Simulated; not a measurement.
# Eu2Cs2Se6Co2, r2SCAN: a self-consistent calculation at fixed positions

Program: an electronic-structure code (development build), plane waves with its own PAW datasets. The cell is a known structure type with other elements put in, at an estimated volume. It was generated, and needn't be a real material.

## Input

Lengths are in Å, energies in eV and positions fractional. Keys for the starting density, mixing and convergence are left out.

```yaml
crystal:
  lattice:
    - [4.09215308, 0.0, 0.0]
    - [2.04607605, -7.90644104, 0.0]
    - [0.0, 0.0, -10.82492808]
  atoms:
    - { symbol: Eu, position: [0.0, 0.0, 0.0] }
    - { symbol: Eu, position: [0.0, 0.0, 0.5] }
    - { symbol: Cs, position: [0.74146, 0.51708, 0.75] }
    - { symbol: Cs, position: [0.25854, 0.48292, 0.25] }
    - { symbol: Se, position: [0.38274, 0.23452, 0.94461] }
    - { symbol: Se, position: [0.61726, 0.76548, 0.44461] }
    - { symbol: Se, position: [0.61726, 0.76548, 0.05539] }
    - { symbol: Se, position: [0.38274, 0.23452, 0.55539] }
    - { symbol: Se, position: [0.05479, 0.89042, 0.75] }
    - { symbol: Se, position: [0.94521, 0.10958, 0.25] }
    - { symbol: Co, position: [0.46031, 0.07938, 0.75] }
    - { symbol: Co, position: [0.53969, 0.92062, 0.25] }
kpoints:
  mp_grid: { grid: [5, 3, 2], shift: [0.0, 0.0, 0.5] }
magnetization:
  spin_polarized: false
scf:
  occupations: { method: fermi_dirac }
  lower_state_search: standard
hamiltonian:
  pseudopotentials: { kind: paw }
  xc: r2scan
basis:
  ecutwfc: 500
```

## Result

- Free energy: -72063.4553 eV per cell, -6005.2879 eV per atom (its zero depends on the PAW datasets)
- Energy extrapolated to zero smearing: -72063.2219 eV per cell
- Valence electrons: 182
- k-points at the start of the run: 8
- Spin: not polarised

Electrons near each atom are the smooth valence density's integral over a sphere (radii in Å: Eu 1.40, Cs 1.40, Se 1.40, Co 1.39). The spheres may overlap, only waves up to 11 Å⁻¹ are summed, and the values aren't ionic charges.

| Atom | Electrons |
|---|---|
| Eu 1 | 14.73 |
| Eu 2 | 14.73 |
| Cs 3 | 6.67 |
| Cs 4 | 6.67 |
| Se 5 | 15.12 |
| Se 6 | 15.12 |
| Se 7 | 15.12 |
| Se 8 | 15.12 |
| Se 9 | 15.09 |
| Se 10 | 15.09 |
| Co 11 | 16.40 |
| Co 12 | 16.40 |

Long-wave Fourier components of the smooth valence density, as its integral over the cell times exp(-iG·r), in electrons:

| h k l | d, Å | Re | Im |
|---|---|---|---|
| 0 1 0 | 7.906 | 73.2 | 0.00 |
| 0 1 1 | 6.385 | 15.0 | 0.00 |
| 0 1 -1 | 6.385 | -15.0 | 0.00 |
| 0 0 2 | 5.412 | -0.09 | 0.00 |
| 0 1 2 | 4.466 | -6.63 | 0.00 |
| 0 1 -2 | 4.466 | -6.63 | 0.00 |
| 1 0 0 | 3.962 | -18.1 | 0.00 |
| 1 1 0 | 3.962 | -18.1 | 0.00 |
| 0 2 0 | 3.953 | 2.68 | 0.00 |
| 1 0 1 | 3.720 | 17.9 | 0.00 |
| 1 0 -1 | 3.720 | -17.9 | 0.00 |
| 1 1 1 | 3.720 | -17.9 | 0.00 |
| 1 1 -1 | 3.720 | 17.9 | 0.00 |
| 0 2 1 | 3.713 | 3.92 | 0.00 |

This state isn't known to be the ground state.
